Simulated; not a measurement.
# ScGaNi2, PBE: a self-consistent calculation at fixed positions

Program: an electronic-structure code (development build), plane waves with its own PAW datasets. The cell is strained, with displaced atoms. It was generated, and needn't be a real material.

## Input

Lengths are in Å, energies in eV and positions fractional. Keys for the starting density, mixing and convergence are left out.

```yaml
crystal:
  lattice:
    - [0.027505, 2.914922, 2.927375]
    - [3.038139, 0.063551, 2.891328]
    - [3.067872, 2.908608, 0.033818]
  atoms:
    - { symbol: Sc, position: [0.490155, 0.521834, 0.508277] }
    - { symbol: Ga, position: [0.002369, 0.024079, 0.972909] }
    - { symbol: Ni, position: [0.233297, 0.245253, 0.191985] }
    - { symbol: Ni, position: [0.802967, 0.759719, 0.742732] }
kpoints:
  mp_grid: { grid: [5, 5, 5], shift: [0.0, 0.0, 0.0] }
magnetization:
  spin_polarized: false
scf:
  occupations: { method: fermi_dirac }
  lower_state_search: "off"
hamiltonian:
  pseudopotentials: { kind: paw }
  xc: pbe
basis:
  ecutwfc: 420
```

## Result

- Free energy: -17599.7631 eV per cell, -4399.9408 eV per atom (its zero depends on the PAW datasets)
- Energy extrapolated to zero smearing: -17599.7178 eV per cell
- Valence electrons: 60
- k-points at the start of the run: 63
- Spin: not polarised

Electrons near each atom are the smooth valence density's integral over a sphere (radii in Å: Sc 1.40, Ga 1.40, Ni 1.38). The spheres may overlap, only waves up to 11 Å⁻¹ are summed, and the values aren't ionic charges.

| Atom | Electrons |
|---|---|
| Sc 1 | 10.14 |
| Ga 2 | 12.53 |
| Ni 3 | 18.06 |
| Ni 4 | 18.02 |

Long-wave Fourier components of the smooth valence density, as the integral over the cell of the density times exp(-iG·r), in electrons:

| h k l | d, Å | Re | Im |
|---|---|---|---|
| 1 1 1 | 3.437 | -9.24 | 0.05 |
| 1 0 0 | 3.396 | 8.92 | -1.30 |
| 0 0 1 | 3.382 | 7.03 | 2.95 |
| 0 1 0 | 3.338 | 3.93 | -0.52 |
| 0 1 1 | 3.039 | -10.9 | -6.14 |
| 1 1 0 | 2.892 | -10.7 | 1.40 |
| 1 0 1 | 2.879 | -9.78 | -0.82 |
| 1 1 2 | 2.111 | 28.9 | 5.52 |
| 1 0 -1 | 2.096 | 31.9 | -7.64 |
| 1 2 1 | 2.094 | 30.6 | -1.02 |
| 1 -1 0 | 2.070 | 32.3 | -0.29 |
| 2 1 1 | 2.065 | 28.5 | -1.01 |
| 0 1 -1 | 2.016 | 31.1 | -7.13 |
| 1 2 2 | 1.828 | 13.9 | 4.26 |

This state isn't known to be the ground state. Spin polarisation was switched off, and a magnetic state may lie much lower.
